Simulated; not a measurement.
# NaN, r2SCAN: a self-consistent calculation at fixed positions

Program: an electronic-structure code (development build), plane waves with its own PAW datasets. The cell is a known structure type with other elements put in, at an estimated volume. It was generated, and needn't be a real material.

## Input

Lengths are in Å, energies in eV and positions fractional. Keys for the starting density, mixing and convergence are left out.

```yaml
crystal:
  lattice:
    - [0.0, 2.533425, 2.533425]
    - [2.533425, 0.0, 2.533425]
    - [2.533425, 2.533425, 0.0]
  atoms:
    - { symbol: Na, position: [0.0, 0.0, 0.0] }
    - { symbol: "N", position: [0.5, 0.5, 0.5] }
kpoints:
  mp_grid: { grid: [6, 6, 6], shift: [0.0, 0.0, 0.0] }
magnetization:
  spin_polarized: false
scf:
  occupations: { method: gaussian, width: 0.1989 }
  lower_state_search: "off"
hamiltonian:
  pseudopotentials: { kind: paw }
  xc: r2scan
basis:
  ecutwfc: 500
```

## Result

- Free energy: -1869.9100 eV per cell, -934.9550 eV per atom (its zero depends on the PAW datasets)
- Energy extrapolated to zero smearing: -1869.8607 eV per cell
- Valence electrons: 14
- k-points at the start of the run: 16
- Spin: not polarised

Electrons near each atom are the smooth valence density's integral over a sphere (radii in Å: Na 1.40, N 1.02). The spheres may overlap, only waves up to 11 Å⁻¹ are summed, and the values aren't ionic charges.

| Atom | Electrons |
|---|---|
| Na 1 | 8.35 |
| N 2 | 4.29 |

Long-wave Fourier components of the smooth valence density, as its integral over the cell times exp(-iG·r), in electrons:

| h k l | d, Å | Re | Im |
|---|---|---|---|
| 0 1 0 | 2.925 | 3.38 | 0.00 |
| 1 0 0 | 2.925 | 3.38 | 0.00 |
| 1 1 1 | 2.925 | 3.38 | 0.00 |
| 0 0 1 | 2.925 | 3.38 | 0.00 |
| 0 1 1 | 2.533 | 8.92 | 0.00 |
| 1 0 1 | 2.533 | 8.92 | 0.00 |
| 1 1 0 | 2.533 | 8.92 | 0.00 |
| 1 -1 0 | 1.791 | 6.41 | 0.00 |
| 0 1 -1 | 1.791 | 6.41 | 0.00 |
| 1 0 -1 | 1.791 | 6.41 | 0.00 |
| 1 2 1 | 1.791 | 6.41 | 0.00 |
| 2 1 1 | 1.791 | 6.41 | 0.00 |
| 1 1 2 | 1.791 | 6.41 | 0.00 |
| 0 2 1 | 1.528 | 3.07 | 0.00 |

This state isn't known to be the ground state.
